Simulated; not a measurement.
# F6BrCs, a composed functional: a self-consistent calculation at fixed positions

Program: an electronic-structure code (development build), plane waves with its own PAW datasets. The cell is a crystal's, with a point defect. It was generated, and needn't be a real material.

## Input

Lengths are in Å, energies in eV and positions fractional. Keys for the starting density, mixing and convergence are left out.

```yaml
crystal:
  lattice:
    - [5.323023, 0.012252, -0.004257]
    - [-0.590498, 5.335304, -0.032539]
    - [-0.608421, -0.715504, 5.35257]
  atoms:
    - { symbol: F, position: [0.050905, 0.850256, 0.709065] }
    - { symbol: F, position: [0.688586, 0.062957, 0.803507] }
    - { symbol: F, position: [0.822797, 0.698106, 0.091499] }
    - { symbol: F, position: [0.934906, 0.180792, 0.298466] }
    - { symbol: Br, position: [0.327382, 0.879894, 0.169657] }
    - { symbol: F, position: [0.224097, 0.298446, 0.91268] }
    - { symbol: Cs, position: [0.496985, 0.507363, 0.475933] }
    - { symbol: F, position: [0.990007, 0.958555, 0.996875] }
kpoints:
  mp_grid: { grid: [4, 4, 4], shift: [0.0, 0.0, 0.0] }
magnetization:
  spin_polarized: false
scf:
  occupations: { method: tetrahedron }
  lower_state_search: "off"
hamiltonian:
  pseudopotentials: { kind: paw }
  xc: { exchange: r2scan, correlation: pbe }
basis:
  ecutwfc: 500
```

## Result

- Free energy: -13318.5096 eV per cell, -1664.8137 eV per atom (its zero depends on the PAW datasets)
- Valence electrons: 58
- k-points at the start of the run: 36
- Spin: not polarised

Electrons near each atom are the smooth valence density's integral over a sphere (radii in Å: F 0.96, Br 1.40, Cs 1.40). The spheres may overlap, only waves up to 11 Å⁻¹ are summed, and the values aren't ionic charges.

| Atom | Electrons |
|---|---|
| F 1 | 6.49 |
| F 2 | 6.50 |
| F 3 | 6.51 |
| F 4 | 6.49 |
| Br 5 | 5.78 |
| F 6 | 6.49 |
| Cs 7 | 6.69 |
| F 8 | 6.42 |

Long-wave Fourier components of the smooth valence density, as its integral over the cell times exp(-iG·r), in electrons:

| h k l | d, Å | Re | Im |
|---|---|---|---|
| 0 0 1 | 5.348 | 12.3 | 0.91 |
| 0 1 0 | 5.285 | 12.2 | 1.91 |
| 1 0 0 | 5.248 | 11.5 | 1.81 |
| 0 1 -1 | 4.050 | 7.71 | -2.63 |
| 1 0 -1 | 4.012 | 6.87 | 0.28 |
| 1 -1 0 | 3.978 | 13.8 | 1.12 |
| 1 0 1 | 3.527 | 9.70 | -0.74 |
| 0 1 1 | 3.523 | 7.90 | 6.52 |
| 1 1 0 | 3.514 | 7.54 | 5.23 |
| 1 1 -1 | 3.210 | 4.72 | 4.48 |
| 1 -1 1 | 3.203 | 8.50 | -1.49 |
| 1 -1 -1 | 3.181 | 3.73 | -2.13 |
| 1 1 1 | 2.723 | -21.0 | 3.37 |
| 0 0 2 | 2.674 | -2.36 | 2.59 |

This state isn't known to be the ground state.
